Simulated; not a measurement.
# Si4Er2Pd4, PBE: a self-consistent calculation at fixed positions

Program: an electronic-structure code (development build), plane waves with its own PAW datasets. The cell is a slab in vacuum. It was generated, and needn't be a real material.

## Input

Lengths are in Å, energies in eV and positions fractional. Keys for the starting density, mixing and convergence are left out.

```yaml
crystal:
  lattice:
    - [4.181097, 0.0, 0.0]
    - [-0.157618, 4.113226, 0.0]
    - [0.0, 0.0, 16.692777]
  atoms:
    - { symbol: Si, position: [0.586611, 0.570658, 0.098677] }
    - { symbol: Si, position: [0.174193, 0.069587, 0.380754] }
    - { symbol: Si, position: [0.133139, 0.068469, 0.252566] }
    - { symbol: Si, position: [0.703545, 0.582338, 0.538268] }
    - { symbol: Er, position: [0.065984, 0.053356, 0.032358] }
    - { symbol: Er, position: [0.645363, 0.576022, 0.32155] }
    - { symbol: Pd, position: [0.103255, 0.566884, 0.172718] }
    - { symbol: Pd, position: [0.668209, 0.093735, 0.459648] }
    - { symbol: Pd, position: [0.602997, 0.060594, 0.175911] }
    - { symbol: Pd, position: [0.176965, 0.582449, 0.461368] }
kpoints:
  mp_grid: { grid: [4, 5, 1], shift: [0.0, 0.0, 0.0] }
magnetization:
  spin_polarized: false
scf:
  occupations: { method: fermi_dirac }
  lower_state_search: "off"
hamiltonian:
  pseudopotentials: { kind: paw }
  xc: pbe
basis:
  ecutwfc: 420
```

## Result

- Free energy: -54611.8900 eV per cell, -5461.1890 eV per atom (its zero depends on the PAW datasets)
- Energy extrapolated to zero smearing: -54611.2566 eV per cell
- Valence electrons: 132
- k-points at the start of the run: 11
- Spin: not polarised

Electrons near each atom are the smooth valence density's integral over a sphere (radii in Å: Si 1.40, Er 1.40, Pd 1.40). The spheres may overlap, only waves up to 11 Å⁻¹ are summed, and the values aren't ionic charges.

| Atom | Electrons |
|---|---|
| Si 1 | 3.60 |
| Si 2 | 3.86 |
| Si 3 | 3.89 |
| Si 4 | 3.30 |
| Er 5 | 19.95 |
| Er 6 | 20.02 |
| Pd 7 | 17.60 |
| Pd 8 | 17.51 |
| Pd 9 | 17.61 |
| Pd 10 | 17.51 |

Long-wave Fourier components of the smooth valence density, as the integral over the cell of the density times exp(-iG·r), in electrons:

| h k l | d, Å | Re | Im |
|---|---|---|---|
| 0 0 1 | 16.693 | -9.89 | -71.9 |
| 0 0 2 | 8.346 | 17.1 | -4.92 |
| 0 0 3 | 5.564 | -20.9 | -23.9 |
| 1 0 0 | 4.178 | 4.41 | 5.97 |
| 0 0 4 | 4.173 | 13.7 | 18.1 |
| 0 1 0 | 4.113 | 0.71 | 2.09 |
| 1 0 1 | 4.053 | 27.3 | -6.46 |
| 1 0 -1 | 4.053 | 10.6 | -17.3 |
| 0 1 1 | 3.994 | 26.2 | 0.37 |
| 0 1 -1 | 3.994 | 16.4 | -14.8 |
| 1 0 2 | 3.736 | 7.85 | -24.0 |
| 1 0 -2 | 3.736 | 27.7 | 0.25 |
| 0 1 2 | 3.689 | 13.6 | -22.4 |
| 0 1 -2 | 3.689 | 23.9 | 5.07 |

This state isn't known to be the ground state. Spin polarisation was switched off, and a magnetic state may lie much lower.
